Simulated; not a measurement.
# Ag2Al2S4, r2SCAN: a self-consistent calculation at fixed positions

Program: an electronic-structure code (development build), plane waves with its own PAW datasets. The cell is strained, with displaced atoms. It was generated, and needn't be a real material. It carries a charge of +1 e.

## Input

Lengths are in Å, energies in eV and positions fractional. Keys for the starting density, mixing and convergence are left out.

```yaml
crystal:
  lattice:
    - [0.021692, 5.742222, 0.019166]
    - [5.684822, 0.021692, -0.014697]
    - [2.866495, 2.864693, -5.150596]
  atoms:
    - { symbol: Ag, position: [0.018894, 0.016127, 0.979255], spin: 0.125 }
    - { symbol: Ag, position: [0.77887, 0.257869, 0.463034], spin: 0.125 }
    - { symbol: Al, position: [0.531982, 0.515938, 0.990078], spin: 0.125 }
    - { symbol: Al, position: [0.238473, 0.698393, 0.453456], spin: 0.125 }
    - { symbol: S, position: [0.355388, 0.366889, 0.83173], spin: 0.125 }
    - { symbol: S, position: [0.615594, 0.17026, 0.208752], spin: 0.125 }
    - { symbol: S, position: [0.968171, 0.919564, 0.700917], spin: 0.125 }
    - { symbol: S, position: [0.165198, 0.652787, 0.204867], spin: 0.125 }
kpoints:
  mp_grid: { grid: [4, 4, 4], shift: [0.5, 0.5, 0.5] }
magnetization:
  spin_polarized: true
scf:
  occupations: { method: fermi_dirac, width: 0.0258 }
hamiltonian:
  pseudopotentials: { kind: paw }
  xc: r2scan
basis:
  ecutwfc: 500
total_charge: 1.0
```

## Result

- Free energy: -19921.6635 eV per cell, -2490.2079 eV per atom (its zero depends on the PAW datasets)
- Energy extrapolated to zero smearing: -19921.6582 eV per cell
- Valence electrons: 67
- k-points at the start of the run: 32
- Spin: collinear
- Total spin moment of the cell: about 0.7 μB

Electrons near each atom are the smooth valence density's integral over a sphere (radii in Å: Ag 1.40, Al 1.40, S 1.32). The spheres may overlap, only waves up to 11 Å⁻¹ are summed, and the values aren't ionic charges. The spin moments are the program's own, from other spheres that don't overlap.

| Atom | Electrons | Spin moment, μB |
|---|---|---|
| Ag 1 | 18.30 | 0.12 |
| Ag 2 | 17.99 | 0.08 |
| Al 3 | 2.52 | 0.00 |
| Al 4 | 2.14 | 0.00 |
| S 5 | 5.42 | 0.07 |
| S 6 | 5.45 | 0.06 |
| S 7 | 5.36 | 0.11 |
| S 8 | 5.66 | 0.04 |

Long-wave Fourier components of the smooth valence density, as the integral over the cell of the density times exp(-iG·r), in electrons:

| h k l | d, Å | Re | Im |
|---|---|---|---|
| 0 0 1 | 5.153 | 3.71 | -2.42 |
| 1 0 0 | 5.030 | 18.1 | 9.25 |
| 1 0 1 | 5.002 | 13.4 | -13.9 |
| 0 1 1 | 4.989 | 10.1 | 14.4 |
| 0 1 0 | 4.967 | 13.8 | -17.7 |
| 1 1 1 | 4.055 | 0.90 | 0.68 |
| 1 -1 0 | 4.024 | 0.12 | -0.10 |
| 1 1 0 | 3.188 | 30.2 | 4.53 |
| 1 1 2 | 3.185 | 24.9 | -6.51 |
| 1 -1 -1 | 3.185 | 25.3 | -17.4 |
| 1 -1 1 | 3.159 | 26.0 | 13.4 |
| 1 0 -1 | 2.957 | 4.29 | -16.9 |
| 0 1 2 | 2.947 | 18.3 | -11.8 |
| 1 0 2 | 2.939 | 9.70 | 12.3 |

This state isn't known to be the ground state.
